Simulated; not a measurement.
# GaAgCs2Cl6, r2SCAN: a self-consistent calculation at fixed positions

Program: an electronic-structure code (development build), plane waves with its own PAW datasets. The cell is disordered. It was generated, and needn't be a real material.

## Input

Lengths are in Å, energies in eV and positions fractional. Keys for the starting density, mixing and convergence are left out.

```yaml
crystal:
  lattice:
    - [6.20889, 0.586206, -0.834924]
    - [0.128632, 6.809222, 1.180708]
    - [1.340577, 0.509415, 7.103089]
  atoms:
    - { symbol: Ga, position: [0.207151, 0.220032, 0.114334] }
    - { symbol: Ag, position: [0.5949, 0.707058, 0.48982] }
    - { symbol: Cs, position: [0.33216, 0.730482, 0.033556] }
    - { symbol: Cs, position: [0.726521, 0.241167, 0.864346] }
    - { symbol: Cl, position: [0.228991, 0.516094, 0.665896] }
    - { symbol: Cl, position: [0.855782, 0.728253, 0.817256] }
    - { symbol: Cl, position: [0.671781, 0.252516, 0.388852] }
    - { symbol: Cl, position: [0.94434, 0.958935, 0.497209] }
    - { symbol: Cl, position: [0.836532, 0.566822, 0.20127] }
    - { symbol: Cl, position: [0.260988, 0.259648, 0.465272] }
kpoints:
  mp_grid: { grid: [3, 3, 3], shift: [0.5, 0.0, 0.0] }
magnetization:
  spin_polarized: false
scf:
  occupations: { method: fermi_dirac }
  lower_state_search: "off"
hamiltonian:
  pseudopotentials: { kind: paw }
  xc: r2scan
total_charge: -1
basis:
  ecutwfc: 500
```

## Result

- Free energy: -29267.1678 eV per cell, -2926.7168 eV per atom (its zero depends on the PAW datasets)
- Energy extrapolated to zero smearing: -29267.0882 eV per cell
- Valence electrons: 93
- k-points at the start of the run: 14
- Spin: not polarised

Electrons near each atom are the smooth valence density's integral over a sphere (radii in Å: Ga 1.40, Ag 1.40, Cs 1.40, Cl 1.28). The spheres may overlap, only waves up to 11 Å⁻¹ are summed, and the values aren't ionic charges.

| Atom | Electrons |
|---|---|
| Ga 1 | 11.55 |
| Ag 2 | 17.78 |
| Cs 3 | 6.70 |
| Cs 4 | 6.70 |
| Cl 5 | 6.22 |
| Cl 6 | 6.24 |
| Cl 7 | 6.24 |
| Cl 8 | 6.17 |
| Cl 9 | 6.23 |
| Cl 10 | 6.21 |

Long-wave Fourier components of the smooth valence density, as its integral over the cell times exp(-iG·r), in electrons:

| h k l | d, Å | Re | Im |
|---|---|---|---|
| 0 0 1 | 7.029 | -13.0 | -5.43 |
| 0 1 0 | 6.691 | -10.1 | 3.61 |
| 1 0 0 | 6.263 | -5.07 | 4.55 |
| 0 1 1 | 5.544 | -7.66 | -12.2 |
| 1 0 1 | 4.770 | 6.98 | -10.7 |
| 1 1 0 | 4.755 | -9.77 | -9.37 |
| 1 0 -1 | 4.587 | 15.3 | -13.5 |
| 1 -1 0 | 4.409 | 20.7 | 7.45 |
| 1 1 1 | 4.359 | -13.2 | 9.25 |
| 0 1 -1 | 4.359 | 9.87 | -9.55 |
| 1 -1 -1 | 3.971 | -9.53 | -4.51 |
| 1 1 -1 | 3.620 | 10.6 | -4.12 |
| 1 -1 1 | 3.537 | -17.5 | -15.4 |
| 0 0 2 | 3.514 | 18.7 | -2.18 |

This state isn't known to be the ground state.
